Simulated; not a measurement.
# Ag2Al2Se4, r2SCAN: a self-consistent calculation at fixed positions

Program: an electronic-structure code (development build), plane waves with its own PAW datasets. The cell is a known structure type with other elements put in, then strained and with its atoms displaced. It was generated, and needn't be a real material.

## Input

Lengths are in Å, energies in eV and positions fractional. Keys for the starting density, mixing and convergence are left out.

```yaml
crystal:
  lattice:
    - [0.005991, 5.926622, 0.001305]
    - [5.94613, 0.005991, 0.00589]
    - [2.970755, 2.965131, -5.348239]
  atoms:
    - { symbol: Ag, position: [0.932249, 0.990348, 0.038648] }
    - { symbol: Ag, position: [0.733917, 0.260523, 0.464492] }
    - { symbol: Al, position: [0.449592, 0.49372, 0.082] }
    - { symbol: Al, position: [0.269821, 0.770732, 0.438202] }
    - { symbol: Se, position: [0.393737, 0.383903, 0.784332] }
    - { symbol: Se, position: [0.583333, 0.154966, 0.226252] }
    - { symbol: Se, position: [0.889243, 0.7973, 0.723299] }
    - { symbol: Se, position: [0.179015, 0.681835, 0.229488] }
kpoints:
  mp_grid: { grid: [4, 4, 4], shift: [0.5, 0.0, 0.0] }
magnetization:
  spin_polarized: false
scf:
  occupations: { method: cold, width: 0.2795 }
  lower_state_search: "off"
hamiltonian:
  pseudopotentials: { kind: paw }
  xc: r2scan
basis:
  ecutwfc: 500
```

## Result

- Free energy: -38202.9554 eV per cell, -4775.3694 eV per atom (its zero depends on the PAW datasets)
- Energy extrapolated to zero smearing: -38202.9554 eV per cell
- Valence electrons: 108
- k-points at the start of the run: 32
- Spin: not polarised

Electrons near each atom are the smooth valence density's integral over a sphere (radii in Å: Ag 1.40, Al 1.40, Se 1.40). The spheres may overlap, only waves up to 11 Å⁻¹ are summed, and the values aren't ionic charges.

| Atom | Electrons |
|---|---|
| Ag 1 | 18.06 |
| Ag 2 | 18.02 |
| Al 3 | 2.67 |
| Al 4 | 2.74 |
| Se 5 | 15.05 |
| Se 6 | 15.54 |
| Se 7 | 15.14 |
| Se 8 | 15.59 |

Long-wave Fourier components of the smooth valence density, as the integral over the cell of the density times exp(-iG·r), in electrons:

| h k l | d, Å | Re | Im |
|---|---|---|---|
| 0 0 1 | 5.352 | 4.34 | -9.01 |
| 0 1 0 | 5.202 | 9.57 | -8.64 |
| 0 1 1 | 5.194 | 7.09 | -0.11 |
| 1 0 0 | 5.186 | 5.24 | 15.6 |
| 1 0 1 | 5.184 | 8.20 | -8.77 |
| 1 1 1 | 4.202 | 0.64 | -6.73 |
| 1 -1 0 | 4.193 | -1.67 | -10.6 |
| 1 1 0 | 3.308 | 30.7 | 49.5 |
| 1 -1 1 | 3.303 | 26.6 | 49.8 |
| 1 1 2 | 3.302 | 26.8 | -33.2 |
| 1 -1 -1 | 3.299 | 21.6 | -35.4 |
| 0 1 -1 | 3.062 | 15.6 | 18.5 |
| 1 0 -1 | 3.057 | 9.10 | -12.5 |
| 0 1 2 | 3.057 | 25.3 | -26.0 |

This state isn't known to be the ground state.
